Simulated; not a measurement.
# S2Ce3O6, PBE: a self-consistent calculation at fixed positions

Program: an electronic-structure code (development build), plane waves with its own PAW datasets. The cell is a crystal's, with a point defect. It was generated, and needn't be a real material.

## Input

Lengths are in Å, energies in eV and positions fractional. Keys for the starting density, mixing and convergence are left out.

```yaml
crystal:
  lattice:
    - [2.832595, 4.974556, 0.168409]
    - [-2.967694, 5.052556, -0.016461]
    - [0.233099, 0.110614, 7.271609]
  atoms:
    - { symbol: S, position: [0.346291, 0.326159, 0.197521] }
    - { symbol: S, position: [0.655367, 0.661327, 0.796183] }
    - { symbol: Ce, position: [0.339206, 0.329683, 0.608257] }
    - { symbol: Ce, position: [0.684167, 0.657883, 0.394342] }
    - { symbol: O, position: [0.200392, 0.186458, 0.288275] }
    - { symbol: O, position: [0.625662, 0.195279, 0.290596] }
    - { symbol: O, position: [0.203619, 0.600582, 0.285068] }
    - { symbol: O, position: [0.40225, 0.809775, 0.71068] }
    - { symbol: O, position: [0.796457, 0.806083, 0.717665] }
    - { symbol: O, position: [0.818791, 0.387463, 0.712509] }
    - { symbol: Ce, position: [0.987825, 0.000644, 0.999475] }
kpoints:
  mp_grid: { grid: [4, 4, 3], shift: [0.0, 0.5, 0.0] }
magnetization:
  spin_polarized: false
scf:
  occupations: { method: fermi_dirac }
  lower_state_search: "off"
hamiltonian:
  pseudopotentials: { kind: paw }
  xc: pbe
basis:
  ecutwfc: 420
```

## Result

- Free energy: -24934.0380 eV per cell, -2266.7307 eV per atom (its zero depends on the PAW datasets)
- Energy extrapolated to zero smearing: -24933.5065 eV per cell
- Valence electrons: 84
- k-points at the start of the run: 24
- Spin: not polarised

Electrons near each atom are the smooth valence density's integral over a sphere (radii in Å: S 1.32, Ce 1.40, O 0.95). The spheres may overlap, only waves up to 11 Å⁻¹ are summed, and the values aren't ionic charges.

| Atom | Electrons |
|---|---|
| S 1 | 8.01 |
| S 2 | 8.83 |
| Ce 3 | 9.36 |
| Ce 4 | 9.36 |
| O 5 | 5.82 |
| O 6 | 5.81 |
| O 7 | 5.88 |
| O 8 | 5.99 |
| O 9 | 5.88 |
| O 10 | 5.90 |
| Ce 11 | 9.25 |

Long-wave Fourier components of the smooth valence density, as its integral over the cell times exp(-iG·r), in electrons:

| h k l | d, Å | Re | Im |
|---|---|---|---|
| 0 0 1 | 7.258 | -10.3 | 0.25 |
| 0 1 0 | 5.076 | -5.32 | -0.81 |
| 1 1 0 | 5.010 | -5.72 | 0.02 |
| 1 0 0 | 4.952 | -5.51 | 1.72 |
| 0 1 -1 | 4.241 | 22.8 | 0.12 |
| 1 0 1 | 4.233 | 0.87 | -0.65 |
| 1 1 1 | 4.186 | 23.2 | -0.31 |
| 0 1 1 | 4.083 | 0.26 | 0.48 |
| 1 1 -1 | 4.064 | 0.18 | 1.88 |
| 1 0 -1 | 3.962 | 21.1 | 0.53 |
| 0 0 2 | 3.629 | -21.8 | 0.09 |
| 1 0 2 | 3.031 | 0.51 | 0.81 |
| 0 1 -2 | 3.010 | 11.1 | 0.19 |
| 1 1 2 | 2.984 | 11.2 | 1.20 |

This state isn't known to be the ground state.
